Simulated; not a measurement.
# NS2Br6Cu, HSE06: a self-consistent calculation at fixed positions

Program: an electronic-structure code (development build), plane waves with its own PAW datasets. The cell is a known structure type with other elements put in, then strained and with its atoms displaced. It was generated, and needn't be a real material.

## Input

Lengths are in Å, energies in eV and positions fractional. Keys for the starting density, mixing and convergence are left out.

```yaml
crystal:
  lattice:
    - [0.061583, -0.117536, 7.461128]
    - [4.840238, -3.964363, 3.837362]
    - [4.714211, 3.88923, -3.756364]
  atoms:
    - { symbol: "N", position: [0.987972, 0.506187, 0.494463] }
    - { symbol: S, position: [0.184946, 0.298492, 0.683536] }
    - { symbol: S, position: [0.814818, 0.680637, 0.317513] }
    - { symbol: Br, position: [0.311555, 0.690738, 0.308967] }
    - { symbol: Br, position: [0.705183, 0.299144, 0.712436] }
    - { symbol: Cu, position: [0.997847, 0.998555, 0.996347] }
    - { symbol: Br, position: [0.23471, 0.182337, 0.170072] }
    - { symbol: Br, position: [0.230424, 0.822315, 0.823315] }
    - { symbol: Br, position: [0.765876, 0.172601, 0.17989] }
    - { symbol: Br, position: [0.761725, 0.821138, 0.82125] }
kpoints:
  mp_grid: { grid: [2, 2, 2], shift: [0, 0, 0] }
magnetization:
  spin_polarized: false
scf:
  occupations: { method: fermi_dirac }
hamiltonian:
  pseudopotentials: { kind: paw }
  xc: hse06
basis:
  ecutwfc: 420
```

## Result

The hybrid ran on the mesh above. Its free energy and density were then corrected to a 4×3×3 mesh, by adding the change that a PBE run showed between the two meshes.

- Free energy: -25518.7205 eV per cell, -2551.8720 eV per atom (its zero depends on the PAW datasets)
- Valence electrons: 78
- k-points at the start of the run: 8
- Spin: not polarised

Electrons near each atom are the smooth valence density's integral over a sphere (radii in Å: N 1.02, S 1.32, Br 1.40, Cu 1.40). The spheres may overlap, only waves up to 11 Å⁻¹ are summed, and the values aren't ionic charges.

| Atom | Electrons |
|---|---|
| N 1 | 5.62 |
| S 2 | 5.72 |
| S 3 | 6.32 |
| Br 4 | 5.97 |
| Br 5 | 6.00 |
| Cu 6 | 18.80 |
| Br 7 | 5.94 |
| Br 8 | 5.98 |
| Br 9 | 5.95 |
| Br 10 | 5.96 |

Long-wave Fourier components of the smooth valence density, as its integral over the cell times exp(-iG·r), in electrons:

| h k l | d, Å | Re | Im |
|---|---|---|---|
| 0 1 0 | 6.057 | 15.8 | -0.05 |
| 0 0 1 | 5.964 | 15.8 | 0.64 |
| 1 1 0 | 5.925 | 15.6 | -0.32 |
| 1 0 -1 | 5.832 | 15.6 | -0.59 |
| 1 1 -1 | 5.457 | 23.1 | 0.23 |
| 1 0 0 | 5.282 | 23.5 | 0.66 |
| 0 1 1 | 4.776 | 26.7 | 0.55 |
| 0 1 -1 | 3.866 | 24.3 | -1.52 |
| 2 1 -1 | 3.729 | 18.1 | 0.65 |
| 1 2 0 | 3.636 | 18.0 | 1.09 |
| 1 0 -2 | 3.554 | 18.9 | -1.05 |
| 1 1 1 | 3.544 | 18.7 | 1.23 |
| 1 -1 -1 | 3.541 | 17.5 | -0.20 |
| 1 2 -1 | 3.292 | 10.5 | 0.87 |

This state isn't known to be the ground state.
